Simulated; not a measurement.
# Cu4Zn2Si2S8, PBE: a self-consistent calculation at fixed positions

Program: an electronic-structure code (development build), plane waves with its own PAW datasets. The cell is strained, with displaced atoms. It was generated, and needn't be a real material.

## Input

Lengths are in Å, energies in eV and positions fractional. Keys for the starting density, mixing and convergence are left out.

```yaml
crystal:
  lattice:
    - [7.209381, 0.065483, 0.054933]
    - [0.05635, 6.296164, -0.009057]
    - [0.045346, -0.008688, 6.227504]
  atoms:
    - { symbol: Cu, position: [0.261365, 0.173952, 0.346254] }
    - { symbol: Cu, position: [0.24563, 0.821648, 0.840989] }
    - { symbol: Cu, position: [0.748345, 0.17445, 0.34035] }
    - { symbol: Cu, position: [0.75636, 0.84355, 0.830713] }
    - { symbol: Zn, position: [0.000843, 0.352124, 0.831995] }
    - { symbol: Zn, position: [0.505293, 0.651352, 0.344869] }
    - { symbol: Si, position: [0.994607, 0.684344, 0.340543] }
    - { symbol: Si, position: [0.501597, 0.326741, 0.854127] }
    - { symbol: S, position: [0.002692, 0.37029, 0.482692] }
    - { symbol: S, position: [0.502966, 0.653332, 0.974537] }
    - { symbol: S, position: [0.999535, 0.686734, 0.010171] }
    - { symbol: S, position: [0.498976, 0.335481, 0.485193] }
    - { symbol: S, position: [0.252962, 0.176799, 0.941791] }
    - { symbol: S, position: [0.240558, 0.810581, 0.477491] }
    - { symbol: S, position: [0.750109, 0.16076, 0.948973] }
    - { symbol: S, position: [0.763731, 0.822868, 0.465206] }
kpoints:
  mp_grid: { grid: [3, 3, 3], shift: [0.5, 0.5, 0.5] }
magnetization:
  spin_polarized: false
scf:
  occupations: { method: fermi_dirac }
  lower_state_search: "off"
hamiltonian:
  pseudopotentials: { kind: paw }
  xc: pbe
basis:
  ecutwfc: 420
```

## Result

- Free energy: -41634.3980 eV per cell, -2602.1499 eV per atom (its zero depends on the PAW datasets)
- Energy extrapolated to zero smearing: -41634.3979 eV per cell
- Valence electrons: 156
- k-points at the start of the run: 14
- Spin: not polarised

Electrons near each atom are the smooth valence density's integral over a sphere (radii in Å: Cu 1.40, Zn 1.40, Si 1.40, S 1.32). The spheres may overlap, only waves up to 11 Å⁻¹ are summed, and the values aren't ionic charges.

| Atom | Electrons |
|---|---|
| Cu 1 | 18.61 |
| Cu 2 | 18.84 |
| Cu 3 | 18.65 |
| Cu 4 | 18.91 |
| Zn 5 | 11.68 |
| Zn 6 | 11.69 |
| Si 7 | 4.33 |
| Si 8 | 3.86 |
| S 9 | 5.60 |
| S 10 | 5.54 |
| S 11 | 5.67 |
| S 12 | 5.65 |
| S 13 | 5.58 |
| S 14 | 5.58 |
| S 15 | 5.64 |
| S 16 | 5.69 |

Long-wave Fourier components of the smooth valence density, as its integral over the cell times exp(-iG·r), in electrons:

| h k l | d, Å | Re | Im |
|---|---|---|---|
| 1 0 0 | 7.208 | 0.42 | 0.44 |
| 0 1 0 | 6.295 | 16.6 | 0.60 |
| 0 0 1 | 6.227 | -2.48 | 2.18 |
| 1 1 0 | 4.785 | 0.80 | -5.88 |
| 1 0 1 | 4.747 | 9.45 | 14.0 |
| 1 -1 0 | 4.700 | -0.48 | 10.8 |
| 1 0 -1 | 4.678 | 8.06 | -14.7 |
| 0 1 -1 | 4.434 | 31.4 | 18.2 |
| 0 1 1 | 4.420 | -28.2 | 22.1 |
| 1 1 1 | 3.808 | -2.31 | -5.47 |
| 1 1 -1 | 3.780 | -1.24 | 7.23 |
| 1 -1 1 | 3.773 | -8.05 | -6.22 |
| 1 -1 -1 | 3.730 | -1.92 | 8.10 |
| 2 0 0 | 3.604 | -41.2 | 1.82 |

This state isn't known to be the ground state.
